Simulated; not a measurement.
# Rh2Hf2, PBE: a self-consistent calculation at fixed positions

Program: an electronic-structure code (development build), plane waves with its own PAW datasets. The cell matches entry 1522742 of the Crystallography Open Database, at 1.045 times its volume per atom.

## Input

Lengths are in Å, energies in eV and positions fractional. Keys for the starting density, mixing and convergence are left out.

```yaml
crystal:
  lattice:
    - [3.27479435, 3.27479435, 0.0]
    - [0.0, 3.27479435, 3.27479435]
    - [3.27479435, 0.0, 3.27479435]
  atoms:
    - { symbol: Rh, position: [0.25, 0.25, 0.25] }
    - { symbol: Rh, position: [0.75, 0.75, 0.75] }
    - { symbol: Hf, position: [0.0, 0.0, 0.0] }
    - { symbol: Hf, position: [0.5, 0.5, 0.5] }
kpoints:
  mp_grid: { grid: [5, 5, 5], shift: [0.0, 0.0, 0.0] }
magnetization:
  spin_polarized: true
scf:
  occupations: { method: fermi_dirac }
hamiltonian:
  pseudopotentials: { kind: paw }
  xc: pbe
basis:
  ecutwfc: 420
```

## Result

- Free energy: -44251.8831 eV per cell, -11062.9708 eV per atom (its zero depends on the PAW datasets)
- Energy extrapolated to zero smearing: -44251.8267 eV per cell
- Valence electrons: 86
- k-points at the start of the run: 10
- Spin: collinear, with every site's spin moment under 0.01 μB

Electrons near each atom are the smooth valence density's integral over a sphere (radii in Å: Rh 1.40, Hf 1.40). The spheres may overlap, only waves up to 11 Å⁻¹ are summed, and the values aren't ionic charges.

| Atom | Electrons |
|---|---|
| Rh 1 | 16.39 |
| Rh 2 | 16.39 |
| Hf 3 | 24.01 |
| Hf 4 | 24.01 |

Long-wave Fourier components of the smooth valence density, as its integral over the cell times exp(-iG·r), in electrons:

| h k l | d, Å | Re | Im |
|---|---|---|---|
| 0 1 1 | 3.275 | 13.7 | 0.00 |
| 1 0 1 | 3.275 | 13.7 | 0.00 |
| 1 1 0 | 3.275 | 13.7 | 0.00 |
| 0 1 -1 | 2.316 | 44.6 | 0.00 |
| 1 0 -1 | 2.316 | 44.6 | 0.00 |
| 1 1 2 | 2.316 | 44.6 | 0.00 |
| 1 2 1 | 2.316 | 44.6 | 0.00 |
| 1 -1 0 | 2.316 | 44.6 | 0.00 |
| 2 1 1 | 2.316 | 44.6 | 0.00 |
| 0 0 2 | 1.891 | 10.7 | 0.00 |
| 0 2 0 | 1.891 | 10.7 | 0.00 |
| 2 0 0 | 1.891 | 10.7 | 0.00 |
| 2 2 2 | 1.891 | 10.7 | 0.00 |
| 0 2 2 | 1.637 | 27.5 | 0.00 |

This state isn't known to be the ground state.
